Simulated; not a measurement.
# Si4Ca2Cu4, PBE: a self-consistent calculation at fixed positions

Program: an electronic-structure code (development build), plane waves with its own PAW datasets. The cell is strained, with displaced atoms. It was generated, and needn't be a real material.

## Input

Lengths are in Å, energies in eV and positions fractional. Keys for the starting density, mixing and convergence are left out.

```yaml
crystal:
  lattice:
    - [-0.013096, 8.108034, -0.022045]
    - [3.991416, -0.006548, 0.004916]
    - [1.986349, 2.037376, -4.992927]
  atoms:
    - { symbol: Si, position: [0.187587, 0.366214, 0.233112] }
    - { symbol: Si, position: [0.699897, 0.384726, 0.225403] }
    - { symbol: Si, position: [0.310973, 0.622681, 0.768968] }
    - { symbol: Si, position: [0.819523, 0.627903, 0.759168] }
    - { symbol: Ca, position: [0.000514, 0.987108, 0.013572] }
    - { symbol: Ca, position: [0.504659, 0.02977, 0.99329] }
    - { symbol: Cu, position: [0.371384, 0.242447, 0.493555] }
    - { symbol: Cu, position: [0.859065, 0.226844, 0.508469] }
    - { symbol: Cu, position: [0.127604, 0.742955, 0.48865] }
    - { symbol: Cu, position: [0.636352, 0.733865, 0.523894] }
kpoints:
  mp_grid: { grid: [3, 5, 4], shift: [0.5, 0.5, 0.0] }
magnetization:
  spin_polarized: false
scf:
  occupations: { method: fermi_dirac }
  lower_state_search: "off"
hamiltonian:
  pseudopotentials: { kind: paw }
  xc: pbe
basis:
  ecutwfc: 420
```

## Result

- Free energy: -32681.5438 eV per cell, -3268.1544 eV per atom (its zero depends on the PAW datasets)
- Energy extrapolated to zero smearing: -32681.5053 eV per cell
- Valence electrons: 112
- k-points at the start of the run: 31
- Spin: not polarised

Electrons near each atom are the smooth valence density's integral over a sphere (radii in Å: Si 1.40, Ca 1.40, Cu 1.40). The spheres may overlap, only waves up to 11 Å⁻¹ are summed, and the values aren't ionic charges.

| Atom | Electrons |
|---|---|
| Si 1 | 3.59 |
| Si 2 | 3.53 |
| Si 3 | 3.54 |
| Si 4 | 3.68 |
| Ca 5 | 8.54 |
| Ca 6 | 8.54 |
| Cu 7 | 18.66 |
| Cu 8 | 18.82 |
| Cu 9 | 18.73 |
| Cu 10 | 18.76 |

Long-wave Fourier components of the smooth valence density, as its integral over the cell times exp(-iG·r), in electrons:

| h k l | d, Å | Re | Im |
|---|---|---|---|
| 1 0 0 | 7.498 | 0.09 | 1.85 |
| 1 0 1 | 5.157 | -3.83 | -3.77 |
| 0 0 1 | 4.990 | -51.4 | 1.25 |
| 2 0 1 | 3.763 | 15.4 | -0.99 |
| 2 0 0 | 3.749 | 1.44 | -0.30 |
| 0 1 0 | 3.709 | 8.82 | -0.60 |
| 0 1 1 | 3.703 | 5.83 | -1.10 |
| 1 0 -1 | 3.574 | 3.77 | 1.10 |
| 1 -1 0 | 3.532 | 1.42 | -2.75 |
| 1 1 1 | 3.521 | 1.48 | -2.34 |
| 1 -1 -1 | 3.150 | 1.83 | -1.09 |
| 1 1 0 | 3.150 | 1.53 | 3.70 |
| 2 -1 0 | 2.849 | -42.0 | 3.80 |
| 2 1 1 | 2.840 | -41.5 | -5.76 |

This state isn't known to be the ground state.
